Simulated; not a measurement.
# AlP, PBE: a self-consistent calculation at fixed positions

Program: an electronic-structure code (development build), plane waves with its own PAW datasets. The cell matches entry 1011301 of the Crystallography Open Database, at 0.986 times its volume per atom.

## Input

Lengths are in Å, energies in eV and positions fractional. Keys for the starting density, mixing and convergence are left out.

```yaml
crystal:
  lattice:
    - [0.0, 2.6975, 2.6975]
    - [2.6975, 0.0, 2.6975]
    - [2.6975, 2.6975, 0.0]
  atoms:
    - { symbol: Al, position: [0.0, 0.0, 0.0] }
    - { symbol: P, position: [0.25, 0.25, 0.25] }
kpoints:
  mp_grid: { grid: [6, 6, 6], shift: [0.0, 0.0, 0.0] }
magnetization:
  spin_polarized: false
scf:
  occupations: { method: fermi_dirac }
  lower_state_search: "off"
hamiltonian:
  pseudopotentials: { kind: paw }
  xc: pbe
basis:
  ecutwfc: 420
```

## Result

- Free energy: -1294.3919 eV per cell, -647.1960 eV per atom (its zero depends on the PAW datasets)
- Energy extrapolated to zero smearing: -1294.3919 eV per cell
- Valence electrons: 8
- k-points at the start of the run: 16
- Spin: not polarised

Electrons near each atom are the smooth valence density's integral over a sphere (radii in Å: Al 1.40, P 1.39). The spheres may overlap, only waves up to 11 Å⁻¹ are summed, and the values aren't ionic charges.

| Atom | Electrons |
|---|---|
| Al 1 | 2.42 |
| P 2 | 4.84 |

Long-wave Fourier components of the smooth valence density, as its integral over the cell times exp(-iG·r), in electrons:

| h k l | d, Å | Re | Im |
|---|---|---|---|
| 0 0 1 | 3.115 | 0.58 | -2.04 |
| 0 1 0 | 3.115 | 0.58 | -2.04 |
| 1 0 0 | 3.115 | 0.58 | -2.04 |
| 1 1 1 | 3.115 | 0.58 | 2.04 |
| 0 1 1 | 2.697 | -1.12 | 0.00 |
| 1 0 1 | 2.697 | -1.12 | 0.00 |
| 1 1 0 | 2.697 | -1.12 | 0.00 |
| 0 1 -1 | 1.907 | 0.05 | 0.00 |
| 1 0 -1 | 1.907 | 0.05 | 0.00 |
| 1 1 2 | 1.907 | 0.05 | 0.00 |
| 1 -1 0 | 1.907 | 0.05 | 0.00 |
| 1 2 1 | 1.907 | 0.05 | 0.00 |
| 2 1 1 | 1.907 | 0.05 | 0.00 |
| 0 1 2 | 1.627 | -0.20 | -0.18 |

This state isn't known to be the ground state.
